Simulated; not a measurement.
# Si2Re10B4, r2SCAN: a self-consistent calculation at fixed positions

Program: an electronic-structure code (development build), plane waves with its own PAW datasets. The cell is a known structure type with other elements put in, at an estimated volume. It was generated, and needn't be a real material.

## Input

Lengths are in Å, energies in eV and positions fractional. Keys for the starting density, mixing and convergence are left out.

```yaml
crystal:
  lattice:
    - [0.0, 5.952255, 0.0]
    - [5.952255, 0.0, 0.0]
    - [2.976127, 2.976127, -5.460275]
  atoms:
    - { symbol: Si, position: [0.25, 0.25, 0.5] }
    - { symbol: Si, position: [0.75, 0.75, 0.5] }
    - { symbol: Re, position: [0.803, 0.303, 0.714] }
    - { symbol: Re, position: [0.303, 0.483, 0.714] }
    - { symbol: Re, position: [0.483, 0.983, 0.714] }
    - { symbol: Re, position: [0.983, 0.803, 0.714] }
    - { symbol: Re, position: [0.697, 0.517, 0.286] }
    - { symbol: Re, position: [0.197, 0.697, 0.286] }
    - { symbol: Re, position: [0.017, 0.197, 0.286] }
    - { symbol: Re, position: [0.517, 0.017, 0.286] }
    - { symbol: Re, position: [0.0, 0.0, 0.0] }
    - { symbol: Re, position: [0.5, 0.5, 0.0] }
    - { symbol: B, position: [0.875, 0.375, 0.0] }
    - { symbol: B, position: [0.375, 0.125, 0.0] }
    - { symbol: B, position: [0.125, 0.625, 0.0] }
    - { symbol: B, position: [0.625, 0.875, 0.0] }
kpoints:
  mp_grid: { grid: [4, 4, 4], shift: [0.0, 0.0, 0.5] }
magnetization:
  spin_polarized: false
scf:
  occupations: { method: fermi_dirac, width: 0.0163 }
  lower_state_search: "off"
hamiltonian:
  pseudopotentials: { kind: paw }
  xc: r2scan
basis:
  ecutwfc: 500
```

## Result

- Free energy: -110713.5108 eV per cell, -6919.5944 eV per atom (its zero depends on the PAW datasets)
- Energy extrapolated to zero smearing: -110713.5057 eV per cell
- Valence electrons: 170
- k-points at the start of the run: 11
- Spin: not polarised

Electrons near each atom are the smooth valence density's integral over a sphere (radii in Å: Si 1.40, Re 1.40, B 1.15). The spheres may overlap, only waves up to 11 Å⁻¹ are summed, and the values aren't ionic charges.

| Atom | Electrons |
|---|---|
| Si 1 | 4.37 |
| Si 2 | 4.37 |
| Re 3 | 13.96 |
| Re 4 | 13.96 |
| Re 5 | 13.96 |
| Re 6 | 13.96 |
| Re 7 | 13.96 |
| Re 8 | 13.96 |
| Re 9 | 13.96 |
| Re 10 | 13.96 |
| Re 11 | 14.13 |
| Re 12 | 14.13 |
| B 13 | 3.19 |
| B 14 | 3.19 |
| B 15 | 3.19 |
| B 16 | 3.19 |

Long-wave Fourier components of the smooth valence density, as its integral over the cell times exp(-iG·r), in electrons:

| h k l | d, Å | Re | Im |
|---|---|---|---|
| 0 0 1 | 5.460 | 6.40 | 0.00 |
| 1 -1 0 | 4.209 | -3.01 | 0.00 |
| 1 1 1 | 4.209 | -3.01 | 0.00 |
| 1 -1 1 | 3.333 | 17.0 | 0.00 |
| 1 -1 -1 | 3.333 | 17.0 | 0.00 |
| 1 1 0 | 3.333 | 17.0 | 0.00 |
| 1 1 2 | 3.333 | 17.0 | 0.00 |
| 0 2 1 | 2.976 | -9.26 | 0.00 |
| 2 0 1 | 2.976 | -9.26 | 0.00 |
| 0 0 2 | 2.730 | -32.3 | 0.00 |
| 0 2 0 | 2.613 | 18.0 | 0.00 |
| 2 0 0 | 2.613 | 18.0 | 0.00 |
| 0 2 2 | 2.613 | 18.0 | 0.00 |
| 2 0 2 | 2.613 | 18.0 | 0.00 |

This state isn't known to be the ground state.
